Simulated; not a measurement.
# SnTl2As2S6, PBEsol: a self-consistent calculation at fixed positions

Program: an electronic-structure code (development build), plane waves with its own PAW datasets. The cell is a slab in vacuum. It was generated, and needn't be a real material.

## Input

Lengths are in Å, energies in eV and positions fractional. Keys for the starting density, mixing and convergence are left out.

```yaml
crystal:
  lattice:
    - [6.65904, 0.0, 0.0]
    - [-3.523333, -5.872475, 0.0]
    - [0.0, 0.0, 23.13246494]
  atoms:
    - { symbol: Sn, position: [0.98154, 0.981412, 0.44228151] }
    - { symbol: Tl, position: [0.620955, 0.284762, 0.56148267] }
    - { symbol: Tl, position: [0.261721, 0.599013, 0.63350351] }
    - { symbol: As, position: [0.638367, 0.304774, 0.42015018] }
    - { symbol: As, position: [0.30502, 0.643756, 0.46481299] }
    - { symbol: S, position: [0.325867, 0.198981, 0.367835] }
    - { symbol: S, position: [0.8685, 0.658026, 0.3694959] }
    - { symbol: S, position: [0.790219, 0.123331, 0.36649649] }
    - { symbol: S, position: [0.62517, 0.751647, 0.5105804] }
    - { symbol: S, position: [0.088521, 0.295136, 0.51333048] }
    - { symbol: S, position: [0.167689, 0.832683, 0.51637815] }
kpoints:
  mp_grid: { grid: [3, 3, 1], shift: [0.5, 0.0, 0.0] }
magnetization:
  spin_polarized: false
scf:
  occupations: { method: fermi_dirac }
hamiltonian:
  pseudopotentials: { kind: paw }
  xc: pbesol
basis:
  ecutwfc: 420
efield:
  axis: 3
  dipole_correction: true
  amplitude: -0.191
```

## Result

- Free energy: -43476.8105 eV per cell, -3952.4373 eV per atom (its zero depends on the PAW datasets)
- Energy extrapolated to zero smearing: -43476.7443 eV per cell
- Valence electrons: 106
- k-points at the start of the run: 5
- Spin: not polarised

Electrons near each atom are the smooth valence density's integral over a sphere (radii in Å: Sn 1.40, Tl 1.40, As 1.40, S 1.32). The spheres may overlap, only waves up to 11 Å⁻¹ are summed, and the values aren't ionic charges.

| Atom | Electrons |
|---|---|
| Sn 1 | 12.23 |
| Tl 2 | 11.11 |
| Tl 3 | 11.10 |
| As 4 | 14.10 |
| As 5 | 14.16 |
| S 6 | 5.25 |
| S 7 | 5.13 |
| S 8 | 5.15 |
| S 9 | 5.39 |
| S 10 | 5.27 |
| S 11 | 5.29 |

Long-wave Fourier components of the smooth valence density, as its integral over the cell times exp(-iG·r), in electrons:

| h k l | d, Å | Re | Im |
|---|---|---|---|
| 0 0 1 | 23.133 | -90.6 | -12.6 |
| 0 0 2 | 11.566 | 53.7 | 20.5 |
| 0 0 3 | 7.711 | -15.8 | -21.7 |
| 1 -1 0 | 5.874 | -8.58 | -0.25 |
| 0 1 0 | 5.872 | -8.56 | -4.37 |
| 0 0 4 | 5.783 | -6.51 | 17.7 |
| 1 0 0 | 5.710 | -4.54 | -3.62 |
| 1 -1 1 | 5.693 | -2.50 | -6.74 |
| 1 -1 -1 | 5.693 | 16.0 | 7.27 |
| 0 1 1 | 5.692 | -0.78 | -5.81 |
| 0 1 -1 | 5.692 | 13.3 | 12.1 |
| 1 0 1 | 5.544 | 14.8 | -0.83 |
| 1 0 -1 | 5.544 | -6.74 | 6.59 |
| 1 -1 2 | 5.237 | 8.94 | 10.5 |

This state isn't known to be the ground state.
